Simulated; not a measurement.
# URu3B2, PBE +U: a self-consistent calculation at fixed positions

Program: an electronic-structure code (development build), plane waves with its own PAW datasets. The cell matches entry 1510825 of the Crystallography Open Database, at 1.020 times its volume per atom.

## Input

Lengths are in Å, energies in eV and positions fractional. Keys for the starting density, mixing and convergence are left out.

```yaml
crystal:
  lattice:
    - [5.5121447, 0.0, 0.0]
    - [-2.75607235, 4.77366226, 0.0]
    - [0.0, 0.0, 2.97953767]
  atoms:
    - { symbol: U, position: [0.0, 0.0, 0.0] }
    - { symbol: Ru, position: [0.5, 0.0, 0.5] }
    - { symbol: Ru, position: [0.5, 0.5, 0.5] }
    - { symbol: Ru, position: [0.0, 0.5, 0.5] }
    - { symbol: B, position: [0.3333, 0.6667, 0.0] }
    - { symbol: B, position: [0.6666, 0.3333, 0.0] }
kpoints:
  mp_grid: { grid: [4, 4, 6], shift: [0.0, 0.0, 0.5] }
magnetization:
  spin_polarized: true
scf:
  occupations: { method: fermi_dirac }
hamiltonian:
  pseudopotentials: { kind: paw }
  xc: pbe
  hubbard:
    projectors: all-electron-ortho-atomic
    sites: [{ species: U, l: f, u: 3.15, j: 0.74 }]
basis:
  ecutwfc: 420
```

## Result

- Free energy: -32039.7211 eV per cell, -5339.9535 eV per atom (its zero depends on the PAW datasets)
- Energy extrapolated to zero smearing: -32039.6599 eV per cell
- Valence electrons: 68
- k-points at the start of the run: 48 (the crystal's symmetry wasn't imposed)
- Spin: collinear
- Total spin moment of the cell: about 1.7 μB

Electrons near each atom are the smooth valence density's integral over a sphere (radii in Å: U 1.40, Ru 1.40, B 1.15). The spheres may overlap, only waves up to 11 Å⁻¹ are summed, and the values aren't ionic charges. The spin moments are the program's own, from other spheres that don't overlap.

| Atom | Electrons | Spin moment, μB |
|---|---|---|
| U 1 | 11.03 | 2.29 |
| Ru 2 | 15.58 | -0.27 |
| Ru 3 | 15.59 | -0.22 |
| Ru 4 | 15.59 | -0.22 |
| B 5 | 3.22 | 0.00 |
| B 6 | 3.22 | 0.00 |

Eigenvalues of the Hubbard occupation matrices (spin up; spin down):

- U 1 5f: 0.02 0.04 0.04 0.07 0.70 0.83 0.83; 0.02 0.03 0.03 0.03 0.04 0.04 0.06

Long-wave Fourier components of the smooth valence density, as the integral over the cell of the density times exp(-iG·r), in electrons:

| h k l | d, Å | Re | Im |
|---|---|---|---|
| 0 1 0 | 4.774 | -5.75 | 0.00 |
| 1 0 0 | 4.774 | -5.74 | 0.00 |
| 1 -1 0 | 4.774 | -5.74 | 0.00 |
| 0 0 1 | 2.979 | -20.6 | 0.00 |
| 1 1 0 | 2.756 | -1.92 | 0.00 |
| 1 -2 0 | 2.756 | -1.92 | 0.00 |
| 2 -1 0 | 2.756 | -1.91 | 0.00 |
| 0 1 1 | 2.528 | 10.9 | 0.00 |
| 0 1 -1 | 2.528 | 10.9 | 0.00 |
| 1 0 1 | 2.528 | 10.9 | 0.00 |
| 1 0 -1 | 2.528 | 10.9 | 0.00 |
| 1 -1 1 | 2.528 | 10.9 | 0.00 |
| 1 -1 -1 | 2.528 | 10.9 | 0.00 |
| 0 2 0 | 2.387 | 25.0 | 0.00 |

This state isn't known to be the ground state. An open f shell has many self-consistent states, and a run often ends in a higher one.
